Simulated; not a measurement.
# Zr2Cl6, r2SCAN: a self-consistent calculation at fixed positions

Program: an electronic-structure code (development build), plane waves with its own PAW datasets. The cell is a known structure type with other elements put in, at an estimated volume. It was generated, and needn't be a real material.

## Input

Lengths are in Å, energies in eV and positions fractional. Keys for the starting density, mixing and convergence are left out.

```yaml
crystal:
  lattice:
    - [3.618192, 6.266891, 0.0]
    - [-3.618192, 6.266891, 0.0]
    - [0.0, 0.0, 4.106731]
  atoms:
    - { symbol: Zr, position: [0.3333, 0.3334, 0.25] }
    - { symbol: Zr, position: [0.6666, 0.6667, 0.75] }
    - { symbol: Cl, position: [0.3882, 0.9136, 0.25] }
    - { symbol: Cl, position: [0.0864, 0.3018, 0.75] }
    - { symbol: Cl, position: [0.6982, 0.3882, 0.25] }
    - { symbol: Cl, position: [0.6118, 0.0864, 0.75] }
    - { symbol: Cl, position: [0.9136, 0.6982, 0.25] }
    - { symbol: Cl, position: [0.3018, 0.6118, 0.75] }
kpoints:
  mp_grid: { grid: [3, 3, 5], shift: [0.0, 0.0, 0.5] }
magnetization:
  spin_polarized: false
scf:
  occupations: { method: fermi_dirac, width: 0.0973 }
  lower_state_search: "off"
hamiltonian:
  pseudopotentials: { kind: paw }
  xc: r2scan
basis:
  ecutwfc: 500
```

## Result

- Free energy: -14904.8072 eV per cell, -1863.1009 eV per atom (its zero depends on the PAW datasets)
- Energy extrapolated to zero smearing: -14904.6778 eV per cell
- Valence electrons: 66
- k-points at the start of the run: 15
- Spin: not polarised

Electrons near each atom are the smooth valence density's integral over a sphere (radii in Å: Zr 1.40, Cl 1.28). The spheres may overlap, only waves up to 11 Å⁻¹ are summed, and the values aren't ionic charges.

| Atom | Electrons |
|---|---|
| Zr 1 | 9.65 |
| Zr 2 | 9.65 |
| Cl 3 | 6.24 |
| Cl 4 | 6.24 |
| Cl 5 | 6.24 |
| Cl 6 | 6.24 |
| Cl 7 | 6.24 |
| Cl 8 | 6.24 |

Long-wave Fourier components of the smooth valence density, as the integral over the cell of the density times exp(-iG·r), in electrons:

| h k l | d, Å | Re | Im |
|---|---|---|---|
| 0 1 0 | 6.267 | -12.3 | 0.00 |
| 1 0 0 | 6.267 | -12.3 | 0.00 |
| 1 1 0 | 6.267 | -12.3 | 0.00 |
| 1 -1 0 | 3.618 | 4.07 | 0.01 |
| 1 2 0 | 3.618 | 4.07 | 0.00 |
| 2 1 0 | 3.618 | 4.08 | 0.00 |
| 0 1 1 | 3.435 | -4.70 | 0.00 |
| 0 1 -1 | 3.435 | 4.70 | 0.00 |
| 1 0 1 | 3.435 | -4.70 | 0.00 |
| 1 0 -1 | 3.435 | 4.70 | 0.00 |
| 1 1 1 | 3.435 | 4.70 | 0.00 |
| 1 1 -1 | 3.435 | -4.70 | 0.00 |
| 0 2 0 | 3.133 | -7.14 | 0.00 |
| 2 0 0 | 3.133 | -7.14 | 0.00 |

This state isn't known to be the ground state.
